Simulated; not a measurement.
# Ge2Ag2La2, a composed functional: a self-consistent calculation at fixed positions

Program: an electronic-structure code (development build), plane waves with its own PAW datasets. The cell is strained, with displaced atoms. It was generated, and needn't be a real material.

## Input

Lengths are in Å, energies in eV and positions fractional. Keys for the starting density, mixing and convergence are left out.

```yaml
crystal:
  lattice:
    - [2.134029, 3.847099, -0.048203]
    - [-2.245238, 3.911306, -0.05118]
    - [0.005157, -0.099396, 7.709001]
  atoms:
    - { symbol: Ge, position: [0.333915, 0.333867, 0.45393] }
    - { symbol: Ge, position: [0.66937, 0.654986, 0.966132] }
    - { symbol: Ag, position: [0.350763, 0.325678, 0.967605] }
    - { symbol: Ag, position: [0.670823, 0.719054, 0.501145] }
    - { symbol: La, position: [0.00817, 0.99192, 0.248546] }
    - { symbol: La, position: [0.983572, 0.017103, 0.736932] }
kpoints:
  mp_grid: { grid: [5, 5, 3], shift: [0.0, 0.5, 0.5] }
magnetization:
  spin_polarized: false
scf:
  occupations: { method: fermi_dirac }
  lower_state_search: "off"
hamiltonian:
  pseudopotentials: { kind: paw }
  xc: { exchange: r2scan, correlation: pbe }
basis:
  ecutwfc: 500
```

## Result

- Free energy: -36343.2789 eV per cell, -6057.2132 eV per atom (its zero depends on the PAW datasets)
- Energy extrapolated to zero smearing: -36343.2675 eV per cell
- Valence electrons: 88
- k-points at the start of the run: 38
- Spin: not polarised

Electrons near each atom are the smooth valence density's integral over a sphere (radii in Å: Ge 1.40, Ag 1.40, La 1.40). The spheres may overlap, only waves up to 11 Å⁻¹ are summed, and the values aren't ionic charges.

| Atom | Electrons |
|---|---|
| Ge 1 | 13.31 |
| Ge 2 | 13.23 |
| Ag 3 | 18.35 |
| Ag 4 | 18.37 |
| La 5 | 8.22 |
| La 6 | 8.26 |

Long-wave Fourier components of the smooth valence density, as the integral over the cell of the density times exp(-iG·r), in electrons:

| h k l | d, Å | Re | Im |
|---|---|---|---|
| 0 0 1 | 7.707 | -0.78 | 2.71 |
| 1 1 0 | 3.877 | -17.0 | 3.52 |
| 0 1 0 | 3.860 | -10.1 | 0.60 |
| 0 0 2 | 3.853 | 36.1 | 15.3 |
| 1 0 0 | 3.766 | -15.4 | 1.45 |
| 1 1 -1 | 3.500 | 2.37 | 3.85 |
| 0 1 -1 | 3.470 | -3.30 | -7.32 |
| 0 1 1 | 3.433 | -5.92 | -9.40 |
| 1 1 1 | 3.428 | 6.81 | 2.12 |
| 1 0 -1 | 3.399 | 1.48 | -4.04 |
| 1 0 1 | 3.368 | -4.80 | -6.57 |
| 1 1 -2 | 2.769 | -23.1 | 8.24 |
| 0 1 -2 | 2.746 | -27.9 | 9.81 |
| 1 0 -2 | 2.709 | -31.2 | 9.72 |

This state isn't known to be the ground state.
